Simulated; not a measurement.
# Li4Zn2SnSe8, LDA: a self-consistent calculation at fixed positions

Program: an electronic-structure code (development build), plane waves with its own PAW datasets. The cell is a crystal's, with a point defect. It was generated, and needn't be a real material.

## Input

Lengths are in Å, energies in eV and positions fractional. Keys for the starting density, mixing and convergence are left out.

```yaml
crystal:
  lattice:
    - [6.793644, -0.023521, 0.099055]
    - [-0.024736, 7.168621, 0.048381]
    - [0.115957, 0.057305, 7.94033]
  atoms:
    - { symbol: Li, position: [0.422461, 0.184388, 0.359078] }
    - { symbol: Li, position: [0.870845, 0.821438, 0.853374] }
    - { symbol: Li, position: [0.371838, 0.674642, 0.092702] }
    - { symbol: Li, position: [0.869669, 0.341247, 0.592306] }
    - { symbol: Zn, position: [0.369698, 0.679782, 0.602913] }
    - { symbol: Zn, position: [0.877604, 0.324236, 0.101137] }
    - { symbol: Sn, position: [0.385527, 0.175159, 0.859717] }
    - { symbol: Se, position: [0.453509, 0.817859, 0.376495] }
    - { symbol: Se, position: [0.986274, 0.18018, 0.869058] }
    - { symbol: Se, position: [0.50617, 0.34757, 0.622091] }
    - { symbol: Se, position: [0.966037, 0.659719, 0.119551] }
    - { symbol: Se, position: [0.455586, 0.857028, 0.875492] }
    - { symbol: Se, position: [0.995458, 0.15835, 0.350007] }
    - { symbol: Se, position: [0.01081, 0.667998, 0.596453] }
    - { symbol: Se, position: [0.466447, 0.335859, 0.104057] }
kpoints:
  mp_grid: { grid: [3, 3, 3], shift: [0.0, 0.0, 0.0] }
magnetization:
  spin_polarized: false
scf:
  occupations: { method: fermi_dirac }
  lower_state_search: "off"
hamiltonian:
  pseudopotentials: { kind: paw }
  xc: lda
basis:
  ecutwfc: 420
```

## Result

- Free energy: -56249.6323 eV per cell, -3749.9755 eV per atom (its zero depends on the PAW datasets)
- Energy extrapolated to zero smearing: -56249.4411 eV per cell
- Valence electrons: 178
- k-points at the start of the run: 14
- Spin: not polarised

Electrons near each atom are the smooth valence density's integral over a sphere (radii in Å: Li 1.40, Zn 1.40, Sn 1.40, Se 1.40). The spheres may overlap, only waves up to 11 Å⁻¹ are summed, and the values aren't ionic charges.

| Atom | Electrons |
|---|---|
| Li 1 | 2.83 |
| Li 2 | 2.67 |
| Li 3 | 2.98 |
| Li 4 | 2.86 |
| Zn 5 | 11.60 |
| Zn 6 | 11.38 |
| Sn 7 | 12.57 |
| Se 8 | 15.03 |
| Se 9 | 15.05 |
| Se 10 | 15.17 |
| Se 11 | 14.77 |
| Se 12 | 15.18 |
| Se 13 | 14.77 |
| Se 14 | 14.82 |
| Se 15 | 15.15 |

Long-wave Fourier components of the smooth valence density, as its integral over the cell times exp(-iG·r), in electrons:

| h k l | d, Å | Re | Im |
|---|---|---|---|
| 0 0 1 | 7.937 | 9.07 | 8.34 |
| 0 1 0 | 7.168 | -6.20 | -11.0 |
| 1 0 0 | 6.791 | -8.12 | -14.7 |
| 0 1 1 | 5.357 | 3.29 | -16.7 |
| 0 1 -1 | 5.283 | 6.89 | -25.2 |
| 1 0 1 | 5.236 | 15.0 | -7.44 |
| 1 0 -1 | 5.087 | -5.21 | 21.2 |
| 1 -1 0 | 4.948 | -15.3 | -1.08 |
| 1 1 0 | 4.912 | 7.45 | -11.5 |
| 1 1 1 | 4.236 | -23.2 | -3.46 |
| 1 -1 1 | 4.221 | 6.72 | -7.37 |
| 1 -1 -1 | 4.177 | -3.40 | -8.90 |
| 1 1 -1 | 4.121 | -8.21 | -1.33 |
| 0 0 2 | 3.969 | 8.83 | -7.89 |

This state isn't known to be the ground state.
